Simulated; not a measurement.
# Pd4Pb2La4, a composed functional: a self-consistent calculation at fixed positions

Program: an electronic-structure code (development build), plane waves with its own PAW datasets. The cell is a slab in vacuum. It was generated, and needn't be a real material.

## Input

Lengths are in Å, energies in eV and positions fractional. Keys for the starting density, mixing and convergence are left out.

```yaml
crystal:
  lattice:
    - [7.924963, 0.0, 0.0]
    - [0.135691, 7.850844, 0.0]
    - [0.0, 0.0, 16.020827]
  atoms:
    - { symbol: Pd, position: [0.386357, 0.874897, 0.05525] }
    - { symbol: Pd, position: [0.138574, 0.361757, 0.067515] }
    - { symbol: Pd, position: [0.629734, 0.087969, 0.067042] }
    - { symbol: Pd, position: [0.86631, 0.598657, 0.056518] }
    - { symbol: Pb, position: [0.006703, 0.984878, 0.054678] }
    - { symbol: Pb, position: [0.497071, 0.509055, 0.05317] }
    - { symbol: La, position: [0.172723, 0.627809, 0.177181] }
    - { symbol: La, position: [0.304388, 0.16087, 0.182945] }
    - { symbol: La, position: [0.829375, 0.289368, 0.182996] }
    - { symbol: La, position: [0.668498, 0.794658, 0.177587] }
kpoints:
  mp_grid: { grid: [3, 3, 1], shift: [0.5, 0.0, 0.0] }
magnetization:
  spin_polarized: false
scf:
  occupations: { method: fermi_dirac }
  lower_state_search: "off"
hamiltonian:
  pseudopotentials: { kind: paw }
  xc: { exchange: r2scan, correlation: pbe }
basis:
  ecutwfc: 500
```

## Result

- Free energy: -76833.1352 eV per cell, -7683.3135 eV per atom (its zero depends on the PAW datasets)
- Energy extrapolated to zero smearing: -76832.9805 eV per cell
- Valence electrons: 144
- k-points at the start of the run: 5
- Spin: not polarised

Electrons near each atom are the smooth valence density's integral over a sphere (radii in Å: Pd 1.40, Pb 1.40, La 1.40). The spheres may overlap, only waves up to 11 Å⁻¹ are summed, and the values aren't ionic charges.

| Atom | Electrons |
|---|---|
| Pd 1 | 17.22 |
| Pd 2 | 17.31 |
| Pd 3 | 17.25 |
| Pd 4 | 17.18 |
| Pb 5 | 11.97 |
| Pb 6 | 11.99 |
| La 7 | 8.19 |
| La 8 | 8.19 |
| La 9 | 8.15 |
| La 10 | 8.19 |

Long-wave Fourier components of the smooth valence density, as its integral over the cell times exp(-iG·r), in electrons:

| h k l | d, Å | Re | Im |
|---|---|---|---|
| 0 0 1 | 16.021 | 109 | -73.7 |
| 0 0 2 | 8.010 | 44.5 | -91.7 |
| 1 0 0 | 7.924 | -1.04 | -0.62 |
| 0 1 0 | 7.851 | 0.38 | 0.65 |
| 1 0 1 | 7.103 | -2.28 | -0.61 |
| 1 0 -1 | 7.103 | -1.10 | 0.31 |
| 0 1 1 | 7.050 | -1.31 | 2.63 |
| 0 1 -1 | 7.050 | 2.99 | 2.06 |
| 1 0 2 | 5.633 | -2.79 | 0.90 |
| 1 0 -2 | 5.633 | -2.18 | 0.13 |
| 1 1 0 | 5.626 | -19.7 | -4.91 |
| 0 1 2 | 5.607 | 0.20 | 4.49 |
| 0 1 -2 | 5.607 | 2.60 | 5.27 |
| 1 -1 0 | 5.529 | -12.0 | 7.99 |

This state isn't known to be the ground state.
